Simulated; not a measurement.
# N8P4Li4, r2SCAN: a self-consistent calculation at fixed positions

Program: an electronic-structure code (development build), plane waves with its own PAW datasets. The cell is a slab in vacuum. It was generated, and needn't be a real material.

## Input

Lengths are in Å, energies in eV and positions fractional. Keys for the starting density, mixing and convergence are left out.

```yaml
crystal:
  lattice:
    - [8.093597, 0.0, 0.0]
    - [1.244881, -4.379048, 0.0]
    - [0.0, 0.0, 20.97631468]
  atoms:
    - { symbol: "N", position: [0.663068, 0.573921, 0.47340069] }
    - { symbol: "N", position: [0.105959, 0.875908, 0.57785331] }
    - { symbol: "N", position: [0.335637, 0.809152, 0.43398131] }
    - { symbol: "N", position: [0.772628, 0.104776, 0.5385204] }
    - { symbol: "N", position: [0.004746, 0.878809, 0.41777846] }
    - { symbol: "N", position: [0.467816, 0.16516, 0.49504034] }
    - { symbol: "N", position: [0.081433, 0.270651, 0.47993613] }
    - { symbol: "N", position: [0.53114, 0.565488, 0.59478106] }
    - { symbol: P, position: [0.154693, 0.099998, 0.42096008] }
    - { symbol: P, position: [0.603306, 0.35614, 0.52305298] }
    - { symbol: P, position: [0.5139, 0.885975, 0.45598942] }
    - { symbol: P, position: [0.961822, 0.144248, 0.55487665] }
    - { symbol: Li, position: [0.876632, 0.723617, 0.4881808] }
    - { symbol: Li, position: [0.365871, 0.925833, 0.57060876] }
    - { symbol: Li, position: [0.769368, 0.287702, 0.40521894] }
    - { symbol: Li, position: [0.224146, 0.539937, 0.50104638] }
kpoints:
  mp_grid: { grid: [3, 4, 1], shift: [0.5, 0.0, 0.0] }
magnetization:
  spin_polarized: false
scf:
  occupations: { method: fermi_dirac }
  lower_state_search: "off"
hamiltonian:
  pseudopotentials: { kind: paw }
  xc: r2scan
efield:
  axis: 3
  dipole_correction: true
  amplitude: -0.158
basis:
  ecutwfc: 500
```

## Result

- Free energy: -6932.6909 eV per cell, -433.2932 eV per atom (its zero depends on the PAW datasets)
- Energy extrapolated to zero smearing: -6932.5349 eV per cell
- Valence electrons: 72
- k-points at the start of the run: 7
- Spin: not polarised

Electrons near each atom are the smooth valence density's integral over a sphere (radii in Å: N 1.02, P 1.39, Li 1.40). The spheres may overlap, only waves up to 11 Å⁻¹ are summed, and the values aren't ionic charges.

| Atom | Electrons |
|---|---|
| N 1 | 5.41 |
| N 2 | 4.99 |
| N 3 | 5.18 |
| N 4 | 5.41 |
| N 5 | 4.69 |
| N 6 | 5.47 |
| N 7 | 5.21 |
| N 8 | 4.65 |
| P 9 | 6.68 |
| P 10 | 7.59 |
| P 11 | 7.40 |
| P 12 | 6.38 |
| Li 13 | 3.32 |
| Li 14 | 3.13 |
| Li 15 | 2.73 |
| Li 16 | 3.08 |

Long-wave Fourier components of the smooth valence density, as its integral over the cell times exp(-iG·r), in electrons:

| h k l | d, Å | Re | Im |
|---|---|---|---|
| 0 0 1 | 20.976 | -66.3 | -1.49 |
| 0 0 2 | 10.488 | 51.3 | 2.73 |
| 1 0 0 | 7.785 | -0.93 | -0.64 |
| 1 0 1 | 7.299 | -0.34 | -2.19 |
| 1 0 -1 | 7.299 | 2.75 | 2.51 |
| 0 0 3 | 6.992 | -31.6 | -3.60 |
| 1 0 2 | 6.251 | 0.86 | 4.53 |
| 1 0 -2 | 6.251 | -4.73 | -2.31 |
| 0 0 4 | 5.244 | 12.9 | 4.08 |
| 1 0 3 | 5.202 | -0.76 | -5.34 |
| 1 0 -3 | 5.202 | 6.45 | -0.09 |
| 0 1 0 | 4.379 | 8.27 | 0.71 |
| 1 1 0 | 4.360 | 14.0 | -8.81 |
| 1 0 4 | 4.349 | 0.38 | 4.44 |

This state isn't known to be the ground state.
